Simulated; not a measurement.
# Pb4W, PBE: a self-consistent calculation at fixed positions

Program: an electronic-structure code (development build), plane waves with its own PAW datasets. The cell is a known structure type with other elements put in, then strained and with its atoms displaced. It was generated, and needn't be a real material.

## Input

Lengths are in Å, energies in eV and positions fractional. Keys for the starting density, mixing and convergence are left out.

```yaml
crystal:
  lattice:
    - [-0.062644, -0.118431, 4.789471]
    - [3.714829, -3.758697, 2.43972]
    - [3.987127, 3.968351, -2.540748]
  atoms:
    - { symbol: Pb, position: [0.436201, 0.781438, 0.613352] }
    - { symbol: Pb, position: [0.182707, 0.42574, 0.779383] }
    - { symbol: Pb, position: [0.586569, 0.18267, 0.390636] }
    - { symbol: Pb, position: [0.798611, 0.624482, 0.202267] }
    - { symbol: W, position: [0.016993, 0.948923, 0.0075] }
kpoints:
  mp_grid: { grid: [5, 4, 3], shift: [0.5, 0.0, 0.0] }
magnetization:
  spin_polarized: false
scf:
  occupations: { method: fermi_dirac }
  lower_state_search: "off"
hamiltonian:
  pseudopotentials: { kind: paw }
  xc: pbe
basis:
  ecutwfc: 420
```

## Result

- Free energy: -58005.8453 eV per cell, -11601.1691 eV per atom (its zero depends on the PAW datasets)
- Energy extrapolated to zero smearing: -58005.7442 eV per cell
- Valence electrons: 70
- k-points at the start of the run: 31
- Spin: not polarised

Electrons near each atom are the smooth valence density's integral over a sphere (radii in Å: Pb 1.40, W 1.40). The spheres may overlap, only waves up to 11 Å⁻¹ are summed, and the values aren't ionic charges.

| Atom | Electrons |
|---|---|
| Pb 1 | 12.02 |
| Pb 2 | 12.01 |
| Pb 3 | 11.97 |
| Pb 4 | 12.03 |
| W 5 | 11.95 |

Long-wave Fourier components of the smooth valence density, as its integral over the cell times exp(-iG·r), in electrons:

| h k l | d, Å | Re | Im |
|---|---|---|---|
| 0 0 1 | 5.555 | -0.53 | -0.01 |
| 0 1 0 | 5.264 | -0.50 | 7.13 |
| 1 1 -1 | 4.140 | 1.04 | 0.74 |
| 1 0 -1 | 4.107 | 1.21 | -1.03 |
| 1 1 0 | 4.019 | -3.52 | 3.75 |
| 1 0 0 | 3.961 | -0.71 | 0.57 |
| 0 1 1 | 3.846 | 0.12 | 0.31 |
| 0 1 -1 | 3.797 | 1.70 | 7.17 |
| 1 1 -2 | 2.892 | 34.9 | 0.05 |
| 1 0 -2 | 2.891 | 0.39 | 0.30 |
| 1 2 -1 | 2.778 | -2.43 | 0.54 |
| 0 0 2 | 2.778 | -3.19 | -2.09 |
| 1 1 1 | 2.771 | 3.37 | 1.75 |
| 1 2 0 | 2.749 | 31.8 | 2.00 |

This state isn't known to be the ground state.
